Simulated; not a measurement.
# MnNbF6, PBE with spin-orbit coupling: a self-consistent calculation at fixed positions

Program: an electronic-structure code (development build), plane waves with its own PAW datasets. The cell is strained, with displaced atoms. It was generated, and needn't be a real material.

## Input

Lengths are in Å, energies in eV and positions fractional. Keys for the starting density, mixing and convergence are left out.

```yaml
crystal:
  lattice:
    - [5.456831, -0.033009, 0.033526]
    - [-2.757002, 4.663951, -0.015777]
    - [0.04894, -3.097279, 4.832865]
  atoms:
    - { symbol: Mn, position: [0.502949, 0.004276, 0.494284], spin: 4.5, spin_axis: [0.00853, -0.53956, 0.8419] }
    - { symbol: Nb, position: [0.001881, 0.017586, 0.998888], spin: -1, spin_axis: [0.00853, -0.53956, 0.8419] }
    - { symbol: F, position: [0.340742, 0.492757, 0.241488] }
    - { symbol: F, position: [0.759509, 0.091985, 0.233439] }
    - { symbol: F, position: [0.15138, 0.905594, 0.234206] }
    - { symbol: F, position: [0.649956, 0.51051, 0.74309] }
    - { symbol: F, position: [0.227941, 0.89186, 0.752698] }
    - { symbol: F, position: [0.868124, 0.116004, 0.760415] }
kpoints:
  mp_grid: { grid: [4, 5, 4], shift: [0.5, 0.5, 0.0] }
magnetization:
  noncollinear: true
  spin_orbit: true
scf:
  occupations: { method: methfessel_paxton, width: 0.1684 }
hamiltonian:
  pseudopotentials: { kind: paw_fr }
  xc: pbe
basis:
  ecutwfc: 420
```

## Result

- Free energy: -13307.7277 eV per cell, -1663.4660 eV per atom (its zero depends on the PAW datasets)
- Energy extrapolated to zero smearing: -13307.7310 eV per cell
- Valence electrons: 70
- k-points at the start of the run: 80
- Spin: spinor wavefunctions
- Total spin moment of the cell: about (-3.2, -1.8, 1.8) μB

Electrons near each atom are the smooth valence density's integral over a sphere (radii in Å: Mn 1.40, Nb 1.40, F 0.96). The spheres may overlap, only waves up to 11 Å⁻¹ are summed, and the values aren't ionic charges. The spin moments are the program's own, under a smooth weight round each atom that overlaps its neighbours', so an atom can show some of a neighbour's spin and they needn't add up to the total.

| Atom | Electrons | Spin moment (x, y, z), μB |
|---|---|---|
| Mn 1 | 14.10 | -3.39, -1.83, 1.77 |
| Nb 2 | 11.85 | 0.42, 0.22, -0.17 |
| F 3 | 6.76 | -0.07, -0.03, 0.05 |
| F 4 | 6.76 | -0.11, -0.07, 0.05 |
| F 5 | 6.73 | -0.06, -0.04, 0.04 |
| F 6 | 6.73 | -0.09, -0.04, 0.06 |
| F 7 | 6.74 | -0.09, -0.05, 0.04 |
| F 8 | 6.74 | -0.03, -0.02, 0.03 |

Long-wave Fourier components of the smooth valence density, as the integral over the cell of the density times exp(-iG·r), in electrons:

| h k l | d, Å | Re | Im |
|---|---|---|---|
| 0 0 1 | 4.833 | -1.12 | -0.30 |
| 1 -1 0 | 4.484 | -1.57 | 1.10 |
| 1 0 0 | 4.468 | -1.10 | -0.55 |
| 0 1 -1 | 4.425 | -1.46 | 0.37 |
| 1 -1 1 | 3.981 | 27.7 | 2.31 |
| 0 1 0 | 3.913 | 27.1 | -1.23 |
| 1 0 -1 | 3.913 | 28.0 | -1.70 |
| 1 0 1 | 2.881 | 10.5 | 0.67 |
| 1 -1 -1 | 2.863 | 9.15 | 0.81 |
| 0 1 -2 | 2.857 | 9.69 | -1.68 |
| 2 -1 0 | 2.728 | 1.65 | 0.82 |
| 1 -2 1 | 2.708 | 2.50 | 0.33 |
| 1 1 -1 | 2.680 | 2.55 | -2.08 |
| 1 -1 2 | 2.484 | -5.58 | -0.56 |

This state isn't known to be the ground state.
